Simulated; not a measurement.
# Ag4Eu2Si4TbAu2, PBE: a self-consistent calculation at fixed positions

Program: an electronic-structure code (development build), plane waves with its own PAW datasets. The cell is a stack of two films. It was generated, and needn't be a real material.

## Input

Lengths are in Å, energies in eV and positions fractional. Keys for the starting density, mixing and convergence are left out.

```yaml
crystal:
  lattice:
    - [3.874773, -0.026466, 0.028227]
    - [0.026466, -3.911989, -0.061196]
    - [0.122406, 0.26537, 16.847617]
  atoms:
    - { symbol: Ag, position: [0.672703, 0.834878, 0.336468] }
    - { symbol: Ag, position: [0.13954, 0.237712, 0.671259] }
    - { symbol: Ag, position: [0.169731, 0.281709, 0.315271] }
    - { symbol: Ag, position: [0.681454, 0.731409, 0.694513] }
    - { symbol: Eu, position: [0.252104, 0.781929, 0.125598] }
    - { symbol: Eu, position: [0.674695, 0.184082, 0.499095] }
    - { symbol: Si, position: [0.682757, 0.287655, 0.211785] }
    - { symbol: Si, position: [0.200747, 0.74991, 0.587359] }
    - { symbol: Si, position: [0.660425, 0.316624, 0.027037] }
    - { symbol: Si, position: [0.246453, 0.767825, 0.403313] }
    - { symbol: Tb, position: [0.195639, 0.054021, 0.962491] }
    - { symbol: Au, position: [0.198531, 0.964976, 0.798202] }
    - { symbol: Au, position: [0.749594, 0.482753, 0.874362] }
kpoints:
  mp_grid: { grid: [5, 5, 1], shift: [0.5, 0.0, 0.5] }
magnetization:
  spin_polarized: false
scf:
  occupations: { method: fermi_dirac }
  lower_state_search: "off"
hamiltonian:
  pseudopotentials: { kind: paw }
  xc: pbe
basis:
  ecutwfc: 420
```

## Result

- Free energy: -86661.0211 eV per cell, -6666.2324 eV per atom (its zero depends on the PAW datasets)
- Energy extrapolated to zero smearing: -86659.8771 eV per cell
- Valence electrons: 183
- k-points at the start of the run: 13
- Spin: not polarised

Electrons near each atom are the smooth valence density's integral over a sphere (radii in Å: Ag 1.40, Eu 1.40, Si 1.40, Tb 1.40, Au 1.40). The spheres may overlap, only waves up to 11 Å⁻¹ are summed, and the values aren't ionic charges.

| Atom | Electrons |
|---|---|
| Ag 1 | 18.60 |
| Ag 2 | 18.45 |
| Ag 3 | 18.39 |
| Ag 4 | 18.21 |
| Eu 5 | 14.81 |
| Eu 6 | 14.79 |
| Si 7 | 3.20 |
| Si 8 | 3.44 |
| Si 9 | 3.58 |
| Si 10 | 4.17 |
| Tb 11 | 17.27 |
| Au 12 | 17.95 |
| Au 13 | 17.81 |

Long-wave Fourier components of the smooth valence density, as its integral over the cell times exp(-iG·r), in electrons:

| h k l | d, Å | Re | Im |
|---|---|---|---|
| 0 0 1 | 16.840 | -2.21 | 19.9 |
| 0 0 2 | 8.420 | -24.8 | 20.4 |
| 0 0 3 | 5.613 | 28.6 | -2.68 |
| 0 0 4 | 4.210 | -14.1 | -0.62 |
| 0 1 0 | 3.910 | 22.9 | -4.04 |
| 1 0 0 | 3.874 | 5.74 | -11.7 |
| 0 1 -1 | 3.836 | -2.06 | 9.21 |
| 1 0 1 | 3.788 | 3.58 | -12.4 |
| 0 1 1 | 3.783 | 2.19 | 10.5 |
| 1 0 -1 | 3.763 | 11.5 | -29.1 |
| 0 1 -2 | 3.590 | -4.11 | -17.2 |
| 1 0 2 | 3.539 | -19.8 | 6.74 |
| 0 1 2 | 3.505 | 11.8 | -11.7 |
| 1 0 -2 | 3.500 | 6.51 | 6.49 |

This state isn't known to be the ground state.
